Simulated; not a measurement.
# Mg8O7, PBE: a self-consistent calculation at fixed positions

Program: an electronic-structure code (development build), plane waves with its own PAW datasets. The cell is a crystal's, with a point defect. It was generated, and needn't be a real material.

## Input

Lengths are in Å, energies in eV and positions fractional. Keys for the starting density, mixing and convergence are left out.

```yaml
crystal:
  lattice:
    - [0.0, 4.19768585, 4.19768585]
    - [4.19768585, 0.0, 4.19768585]
    - [4.19768585, 4.19768585, 0.0]
  atoms:
    - { symbol: Mg, position: [0.0, 0.0, 0.0] }
    - { symbol: Mg, position: [0.99618555, 0.99618555, 0.50381445], spin: 0.167 }
    - { symbol: Mg, position: [0.99618555, 0.50381445, 0.99618555], spin: 0.167 }
    - { symbol: Mg, position: [0.99618555, 0.50381445, 0.50381445], spin: 0.167 }
    - { symbol: Mg, position: [0.50381445, 0.99618555, 0.99618555], spin: 0.167 }
    - { symbol: Mg, position: [0.50381445, 0.99618555, 0.50381445], spin: 0.167 }
    - { symbol: Mg, position: [0.50381445, 0.50381445, 0.99618555], spin: 0.167 }
    - { symbol: Mg, position: [0.5, 0.5, 0.5] }
    - { symbol: O, position: [0.25, 0.25, 0.25] }
    - { symbol: O, position: [0.25, 0.25, 0.75] }
    - { symbol: O, position: [0.25, 0.75, 0.25] }
    - { symbol: O, position: [0.25, 0.75, 0.75] }
    - { symbol: O, position: [0.75, 0.25, 0.25] }
    - { symbol: O, position: [0.75, 0.25, 0.75] }
    - { symbol: O, position: [0.75, 0.75, 0.25] }
kpoints:
  mp_grid: { grid: [4, 4, 4], shift: [0.0, 0.0, 0.0] }
magnetization:
  spin_polarized: true
scf:
  occupations: { method: gaussian, width: 0.0236 }
hamiltonian:
  pseudopotentials: { kind: paw }
  xc: pbe
basis:
  ecutwfc: 420
total_charge: 1
```

## Result

- Free energy: -19391.1262 eV per cell, -1292.7417 eV per atom (its zero depends on the PAW datasets)
- Energy extrapolated to zero smearing: -19391.1260 eV per cell
- Valence electrons: 121
- k-points at the start of the run: 8
- Spin: collinear
- Total spin moment of the cell: about 1.0 μB

Electrons near each atom are the smooth valence density's integral over a sphere (radii in Å: Mg 1.40, O 0.95). The spheres may overlap, only waves up to 11 Å⁻¹ are summed, and the values aren't ionic charges. The spin moments are the program's own, from other spheres that don't overlap.

| Atom | Electrons | Spin moment, μB |
|---|---|---|
| Mg 1 | 9.74 | 0.00 |
| Mg 2 | 9.57 | 0.01 |
| Mg 3 | 9.57 | 0.01 |
| Mg 4 | 9.57 | 0.01 |
| Mg 5 | 9.57 | 0.01 |
| Mg 6 | 9.57 | 0.01 |
| Mg 7 | 9.57 | 0.01 |
| Mg 8 | 9.74 | 0.00 |
| O 9 | 5.75 | 0.00 |
| O 10 | 5.76 | 0.04 |
| O 11 | 5.76 | 0.04 |
| O 12 | 5.76 | 0.04 |
| O 13 | 5.76 | 0.04 |
| O 14 | 5.76 | 0.04 |
| O 15 | 5.76 | 0.04 |

Long-wave Fourier components of the smooth valence density, as its integral over the cell times exp(-iG·r), in electrons:

| h k l | d, Å | Re | Im |
|---|---|---|---|
| 0 0 1 | 4.847 | 0.00 | -4.45 |
| 0 1 0 | 4.847 | 0.00 | -4.45 |
| 1 0 0 | 4.847 | 0.00 | -4.45 |
| 1 1 1 | 4.847 | 0.00 | 4.45 |
| 0 1 1 | 4.198 | 5.33 | 0.00 |
| 1 0 1 | 4.198 | 5.33 | 0.00 |
| 1 1 0 | 4.198 | 5.33 | 0.00 |
| 0 1 -1 | 2.968 | -4.46 | 0.00 |
| 1 0 -1 | 2.968 | -4.46 | 0.00 |
| 1 1 2 | 2.968 | -4.46 | 0.00 |
| 1 2 1 | 2.968 | -4.46 | 0.00 |
| 1 -1 0 | 2.968 | -4.46 | 0.00 |
| 2 1 1 | 2.968 | -4.46 | 0.00 |
| 1 1 -1 | 2.531 | 0.00 | -4.29 |

This state isn't known to be the ground state.
